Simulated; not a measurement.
# Se2U2O2, r2SCAN: a self-consistent calculation at fixed positions

Program: an electronic-structure code (development build), plane waves with its own PAW datasets. The cell is a known structure type with other elements put in, at an estimated volume. It was generated, and needn't be a real material.

## Input

Lengths are in Å, energies in eV and positions fractional. Keys for the starting density, mixing and convergence are left out.

```yaml
crystal:
  lattice:
    - [3.903618, 0.0, 0.0]
    - [0.0, 3.903618, 0.0]
    - [0.0, 0.0, 7.298365]
  atoms:
    - { symbol: Se, position: [0.0, 0.5, 0.635] }
    - { symbol: Se, position: [0.5, 0.0, 0.365] }
    - { symbol: U, position: [0.0, 0.5, 0.17] }
    - { symbol: U, position: [0.5, 0.0, 0.83] }
    - { symbol: O, position: [0.0, 0.0, 0.0] }
    - { symbol: O, position: [0.5, 0.5, 0.0] }
kpoints:
  mp_grid: { grid: [5, 5, 3], shift: [0.5, 0.5, 0.0] }
magnetization:
  spin_polarized: false
scf:
  occupations: { method: fermi_dirac }
  lower_state_search: standard
hamiltonian:
  pseudopotentials: { kind: paw }
  xc: r2scan
basis:
  ecutwfc: 500
```

## Result

- Free energy: -40300.5277 eV per cell, -6716.7546 eV per atom (its zero depends on the PAW datasets)
- Energy extrapolated to zero smearing: -40300.2749 eV per cell
- Valence electrons: 72
- k-points at the start of the run: 12
- Spin: not polarised

Electrons near each atom are the smooth valence density's integral over a sphere (radii in Å: Se 1.40, U 1.40, O 0.95). The spheres may overlap, only waves up to 11 Å⁻¹ are summed, and the values aren't ionic charges.

| Atom | Electrons |
|---|---|
| Se 1 | 15.07 |
| Se 2 | 15.07 |
| U 3 | 10.86 |
| U 4 | 10.86 |
| O 5 | 5.80 |
| O 6 | 5.80 |

Long-wave Fourier components of the smooth valence density, as the integral over the cell of the density times exp(-iG·r), in electrons:

| h k l | d, Å | Re | Im |
|---|---|---|---|
| 0 0 1 | 7.298 | 2.90 | 0.00 |
| 0 0 2 | 3.649 | -0.94 | 0.00 |
| 0 1 1 | 3.442 | 0.00 | -6.21 |
| 0 1 -1 | 3.442 | 0.00 | 6.21 |
| 1 0 1 | 3.442 | 0.00 | 6.21 |
| 1 0 -1 | 3.442 | 0.00 | -6.21 |
| 1 1 0 | 2.760 | -21.4 | 0.00 |
| 1 -1 0 | 2.760 | -21.4 | 0.00 |
| 0 1 2 | 2.666 | 0.00 | 27.5 |
| 0 1 -2 | 2.666 | 0.00 | -27.5 |
| 1 0 2 | 2.666 | 0.00 | -27.5 |
| 1 0 -2 | 2.666 | 0.00 | 27.5 |
| 1 1 1 | 2.582 | 17.0 | 0.00 |
| 1 1 -1 | 2.582 | 17.0 | 0.00 |

This state isn't known to be the ground state.
